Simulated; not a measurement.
# Ta2O5, PBEsol with spin-orbit coupling: a self-consistent calculation at fixed positions

Program: an electronic-structure code (development build), plane waves with its own PAW datasets. The cell is strained, with displaced atoms. It was generated, and needn't be a real material.

## Input

Lengths are in Å, energies in eV and positions fractional. Keys for the starting density, mixing and convergence are left out.

```yaml
crystal:
  lattice:
    - [2.77268746, 2.42321563, 0.07984706]
    - [2.66649944, -2.30513905, -0.07610161]
    - [1.899105, -0.14322496, -5.30036725]
  atoms:
    - { symbol: Ta, position: [0.21298192, 0.21430402, 0.73538691] }
    - { symbol: Ta, position: [0.78488282, 0.78147255, 0.27124364] }
    - { symbol: O, position: [0.36027725, 0.02502432, 0.06546228] }
    - { symbol: O, position: [0.97419019, 0.64238879, 0.93530452] }
    - { symbol: O, position: [0.76813157, 0.40751887, 0.67628627] }
    - { symbol: O, position: [0.5907772, 0.22997097, 0.32050747] }
    - { symbol: O, position: [0.20194411, 0.80293395, 0.50072203] }
kpoints:
  mp_grid: { grid: [5, 5, 4], shift: [0.5, 0.0, 0.0] }
magnetization:
  noncollinear: true
  spin_orbit: true
scf:
  occupations: { method: methfessel_paxton, width: 0.0765 }
hamiltonian:
  pseudopotentials: { kind: paw_fr }
  xc: pbesol
basis:
  ecutwfc: 420
```

## Result

- Free energy: -22463.2719 eV per cell, -3209.0388 eV per atom (its zero depends on the PAW datasets)
- Energy extrapolated to zero smearing: -22463.2719 eV per cell
- Valence electrons: 56
- k-points at the start of the run: 51
- Spin: spinor wavefunctions, with every site's spin moment under 0.01 μB

Electrons near each atom are the smooth valence density's integral over a sphere (radii in Å: Ta 1.40, O 0.95). The spheres may overlap, only waves up to 11 Å⁻¹ are summed, and the values aren't ionic charges.

| Atom | Electrons |
|---|---|
| Ta 1 | 12.04 |
| Ta 2 | 12.02 |
| O 3 | 5.78 |
| O 4 | 5.75 |
| O 5 | 5.92 |
| O 6 | 5.96 |
| O 7 | 5.77 |

Long-wave Fourier components of the smooth valence density, as its integral over the cell times exp(-iG·r), in electrons:

| h k l | d, Å | Re | Im |
|---|---|---|---|
| 0 0 1 | 5.293 | -2.35 | 0.01 |
| 1 0 0 | 3.584 | 3.03 | -0.13 |
| 0 1 0 | 3.361 | 2.90 | 0.22 |
| 0 1 1 | 3.266 | 11.1 | -5.75 |
| 1 0 1 | 3.263 | 11.1 | 5.59 |
| 1 0 -1 | 2.740 | -6.92 | -8.00 |
| 1 1 1 | 2.686 | -1.15 | 0.30 |
| 0 0 2 | 2.646 | -6.03 | 0.28 |
| 1 1 0 | 2.557 | -7.96 | -0.22 |
| 0 1 -1 | 2.543 | -6.10 | 6.89 |
| 0 1 2 | 2.422 | -1.77 | 7.65 |
| 1 -1 0 | 2.358 | -2.05 | -14.3 |
| 1 0 2 | 2.348 | -1.64 | -6.96 |
| 1 1 2 | 2.261 | -3.55 | -0.43 |

This state isn't known to be the ground state.
